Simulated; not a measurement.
# La4Hg2Co10, a composed functional: a self-consistent calculation at fixed positions

Program: an electronic-structure code (development build), plane waves with its own PAW datasets. The cell is a known structure type with other elements put in, then strained and with its atoms displaced. It was generated, and needn't be a real material.

## Input

Lengths are in Å, energies in eV and positions fractional. Keys for the starting density, mixing and convergence are left out.

```yaml
crystal:
  lattice:
    - [4.385022, -0.010909, 0.033825]
    - [2.212673, -8.073236, 0.041639]
    - [-0.06811, 0.026939, -8.995251]
  atoms:
    - { symbol: La, position: [0.781166, 0.411902, 0.754388] }
    - { symbol: La, position: [0.192931, 0.592141, 0.244023] }
    - { symbol: La, position: [0.012351, 0.001929, 0.000588] }
    - { symbol: La, position: [0.996802, 0.999591, 0.507682] }
    - { symbol: Hg, position: [0.458919, 0.113514, 0.758581] }
    - { symbol: Hg, position: [0.550386, 0.893378, 0.244921] }
    - { symbol: Co, position: [0.159597, 0.625537, 0.888399] }
    - { symbol: Co, position: [0.801172, 0.389582, 0.384375] }
    - { symbol: Co, position: [0.800388, 0.382701, 0.10281] }
    - { symbol: Co, position: [0.181276, 0.620605, 0.602554] }
    - { symbol: Co, position: [0.333254, 0.315875, 0.990345] }
    - { symbol: Co, position: [0.653085, 0.686212, 0.492361] }
    - { symbol: Co, position: [0.640126, 0.690569, 0.01738] }
    - { symbol: Co, position: [0.314791, 0.322266, 0.506338] }
    - { symbol: Co, position: [0.597319, 0.787622, 0.752192] }
    - { symbol: Co, position: [0.399887, 0.200559, 0.255705] }
kpoints:
  mp_grid: { grid: [4, 3, 2], shift: [0.0, 0.0, 0.0] }
magnetization:
  spin_polarized: false
scf:
  occupations: { method: cold, width: 0.0197 }
  lower_state_search: "off"
hamiltonian:
  pseudopotentials: { kind: paw }
  xc: { exchange: { pbe: 0.49, rpbe: 0.51 }, correlation: pbe }
basis:
  ecutwfc: 420
```

## Result

- Free energy: -103943.9272 eV per cell, -6496.4955 eV per atom (its zero depends on the PAW datasets)
- Energy extrapolated to zero smearing: -103943.9275 eV per cell
- Valence electrons: 254
- k-points at the start of the run: 14
- Spin: not polarised

Electrons near each atom are the smooth valence density's integral over a sphere (radii in Å: La 1.40, Hg 1.40, Co 1.39). The spheres may overlap, only waves up to 11 Å⁻¹ are summed, and the values aren't ionic charges.

| Atom | Electrons |
|---|---|
| La 1 | 8.32 |
| La 2 | 8.32 |
| La 3 | 8.17 |
| La 4 | 8.14 |
| Hg 5 | 18.77 |
| Hg 6 | 18.81 |
| Co 7 | 16.48 |
| Co 8 | 16.46 |
| Co 9 | 16.50 |
| Co 10 | 16.49 |
| Co 11 | 16.55 |
| Co 12 | 16.53 |
| Co 13 | 16.56 |
| Co 14 | 16.50 |
| Co 15 | 16.39 |
| Co 16 | 16.40 |

Long-wave Fourier components of the smooth valence density, as its integral over the cell times exp(-iG·r), in electrons:

| h k l | d, Å | Re | Im |
|---|---|---|---|
| 0 0 1 | 8.994 | 2.07 | -0.84 |
| 0 1 0 | 8.068 | -33.4 | 1.81 |
| 0 1 -1 | 6.024 | 23.8 | -0.71 |
| 0 1 1 | 5.988 | -19.8 | -0.86 |
| 0 0 2 | 4.497 | 9.38 | 1.02 |
| 1 1 0 | 4.236 | -48.8 | -0.89 |
| 1 0 0 | 4.226 | -45.0 | -0.07 |
| 0 2 0 | 4.034 | -35.6 | -0.80 |
| 0 1 -2 | 3.938 | -44.3 | 0.92 |
| 0 1 2 | 3.918 | -36.1 | 1.05 |
| 1 1 -1 | 3.857 | 19.7 | -1.62 |
| 1 0 -1 | 3.844 | -18.2 | -0.92 |
| 1 1 1 | 3.809 | -19.2 | -0.62 |
| 1 0 1 | 3.806 | 14.4 | 4.10 |

This state isn't known to be the ground state.
